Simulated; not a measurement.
# Er2S4Rb2, r2SCAN +U: a self-consistent calculation at fixed positions

Program: an electronic-structure code (development build), plane waves with its own PAW datasets. The cell matches entry 4030787 of the Crystallography Open Database, at 0.987 times its volume per atom.

## Input

Lengths are in Å, energies in eV and positions fractional. Keys for the starting density, mixing and convergence are left out.

```yaml
crystal:
  lattice:
    - [0.0, 2.31413794, 15.13409695]
    - [-2.0040955, -1.15705901, 15.13409695]
    - [2.0040955, -1.15705901, 15.13409695]
  atoms:
    - { symbol: Er, position: [0.25, 0.25, 0.25], spin: 3.0 }
    - { symbol: Er, position: [0.75, 0.75, 0.75], spin: -3.0 }
    - { symbol: S, position: [0.11555, 0.11555, 0.11555], spin: 0.0 }
    - { symbol: S, position: [0.61555, 0.61555, 0.61555], spin: 0.0 }
    - { symbol: S, position: [0.38445, 0.38445, 0.38445], spin: 0.0 }
    - { symbol: S, position: [0.88445, 0.88445, 0.88445], spin: 0.0 }
    - { symbol: Rb, position: [0.0, 0.0, 0.0], spin: 0.0 }
    - { symbol: Rb, position: [0.5, 0.5, 0.5], spin: 0.0 }
kpoints:
  mp_grid: { grid: [5, 5, 5], shift: [0.5, 0.5, 0.5] }
magnetization:
  spin_polarized: true
scf:
  occupations: { method: fermi_dirac }
hamiltonian:
  pseudopotentials: { kind: paw }
  xc: r2scan
  hubbard:
    projectors: all-electron-ortho-atomic
    sites: [{ species: Er, l: f, u_eff: 6.71 }]
basis:
  ecutwfc: 500
```

## Result

- Free energy: -34395.1647 eV per cell, -4299.3956 eV per atom (its zero depends on the PAW datasets)
- Energy extrapolated to zero smearing: -34395.1647 eV per cell
- Valence electrons: 86
- k-points at the start of the run: 63 (the crystal's symmetry wasn't imposed)
- Spin: collinear
- Total spin moment of the cell: about 0.0 μB

Electrons near each atom are the smooth valence density's integral over a sphere (radii in Å: Er 1.40, S 1.32, Rb 1.40). The spheres may overlap, only waves up to 11 Å⁻¹ are summed, and the values aren't ionic charges. The spin moments are the program's own, from other spheres that don't overlap.

| Atom | Electrons | Spin moment, μB |
|---|---|---|
| Er 1 | 19.74 | 3.01 |
| Er 2 | 19.74 | -3.01 |
| S 3 | 5.44 | 0.02 |
| S 4 | 5.44 | -0.02 |
| S 5 | 5.44 | 0.02 |
| S 6 | 5.44 | -0.02 |
| Rb 7 | 7.50 | 0.00 |
| Rb 8 | 7.50 | 0.00 |

Long-wave Fourier components of the smooth valence density, as its integral over the cell times exp(-iG·r), in electrons:

| h k l | d, Å | Re | Im |
|---|---|---|---|
| 2 2 2 | 7.567 | -32.4 | 0.00 |
| 4 4 4 | 3.784 | 31.8 | 0.00 |
| 0 1 1 | 3.431 | -19.6 | 0.00 |
| 1 0 1 | 3.431 | -19.6 | 0.00 |
| 1 1 0 | 3.431 | -19.6 | 0.00 |
| 2 1 1 | 3.319 | 27.5 | 0.00 |
| 1 1 2 | 3.319 | 27.5 | 0.00 |
| 1 2 1 | 3.319 | 27.5 | 0.00 |
| 3 2 3 | 2.961 | 46.1 | 0.00 |
| 3 3 2 | 2.961 | 46.1 | 0.00 |
| 2 3 3 | 2.961 | 46.1 | 0.00 |
| 4 3 3 | 2.758 | -14.5 | 0.00 |
| 3 3 4 | 2.758 | -14.5 | 0.00 |
| 3 4 3 | 2.758 | -14.5 | 0.00 |

This state isn't known to be the ground state. An open f shell has many self-consistent states, and a run often ends in a higher one.
